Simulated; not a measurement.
# Gd2Pb6, r2SCAN: a self-consistent calculation at fixed positions

Program: an electronic-structure code (development build), plane waves with its own PAW datasets. The cell is a crystal's, with a point defect. It was generated, and needn't be a real material.

## Input

Lengths are in Å, energies in eV and positions fractional. Keys for the starting density, mixing and convergence are left out.

```yaml
crystal:
  lattice:
    - [4.726644, 0.070091, -4.735216]
    - [0.048545, 4.701801, -0.021546]
    - [4.714074, 0.027, 4.722645]
  atoms:
    - { symbol: Gd, position: [0.970252, 0.020366, 0.963095] }
    - { symbol: Pb, position: [0.497458, 0.9953, 0.52638] }
    - { symbol: Gd, position: [0.260055, 0.469322, 0.719892] }
    - { symbol: Pb, position: [0.757814, 0.473182, 0.237333] }
    - { symbol: Pb, position: [0.984413, 0.955592, 0.47988] }
    - { symbol: Pb, position: [0.501283, 0.07069, 0.016547] }
    - { symbol: Pb, position: [0.247768, 0.447845, 0.259575] }
    - { symbol: Pb, position: [0.733004, 0.483438, 0.736105] }
kpoints:
  mp_grid: { grid: [3, 4, 3], shift: [0.0, 0.5, 0.5] }
magnetization:
  spin_polarized: false
scf:
  occupations: { method: fermi_dirac }
  lower_state_search: standard
hamiltonian:
  pseudopotentials: { kind: paw }
  xc: r2scan
basis:
  ecutwfc: 500
```

## Result

- Free energy: -90202.6043 eV per cell, -11275.3255 eV per atom (its zero depends on the PAW datasets)
- Energy extrapolated to zero smearing: -90202.4859 eV per cell
- Valence electrons: 120
- k-points at the start of the run: 18
- Spin: not polarised

Electrons near each atom are the smooth valence density's integral over a sphere (radii in Å: Gd 1.40, Pb 1.40). The spheres may overlap, only waves up to 11 Å⁻¹ are summed, and the values aren't ionic charges.

| Atom | Electrons |
|---|---|
| Gd 1 | 15.93 |
| Pb 2 | 12.13 |
| Gd 3 | 15.97 |
| Pb 4 | 12.11 |
| Pb 5 | 12.15 |
| Pb 6 | 12.21 |
| Pb 7 | 12.17 |
| Pb 8 | 12.21 |

Long-wave Fourier components of the smooth valence density, as the integral over the cell of the density times exp(-iG·r), in electrons:

| h k l | d, Å | Re | Im |
|---|---|---|---|
| 1 0 0 | 6.689 | 1.80 | 0.30 |
| 0 0 1 | 6.673 | -0.36 | 6.24 |
| 1 0 -1 | 4.729 | 0.37 | 6.48 |
| 1 0 1 | 4.720 | 5.87 | 3.50 |
| 0 1 0 | 4.701 | -0.53 | -12.1 |
| 1 1 0 | 3.885 | 1.84 | 10.8 |
| 0 1 1 | 3.858 | 4.46 | -8.83 |
| 0 1 -1 | 3.828 | 6.32 | -6.77 |
| 1 -1 0 | 3.809 | 7.45 | 1.10 |
| 1 1 1 | 3.365 | 1.78 | 2.19 |
| 1 1 -1 | 3.349 | 7.18 | -4.14 |
| 2 0 0 | 3.345 | -0.62 | 6.28 |
| 0 0 2 | 3.336 | -1.01 | -3.30 |
| 1 -1 -1 | 3.319 | 6.24 | -4.09 |

This state isn't known to be the ground state. Spin polarisation was switched off, and a magnetic state may lie much lower.
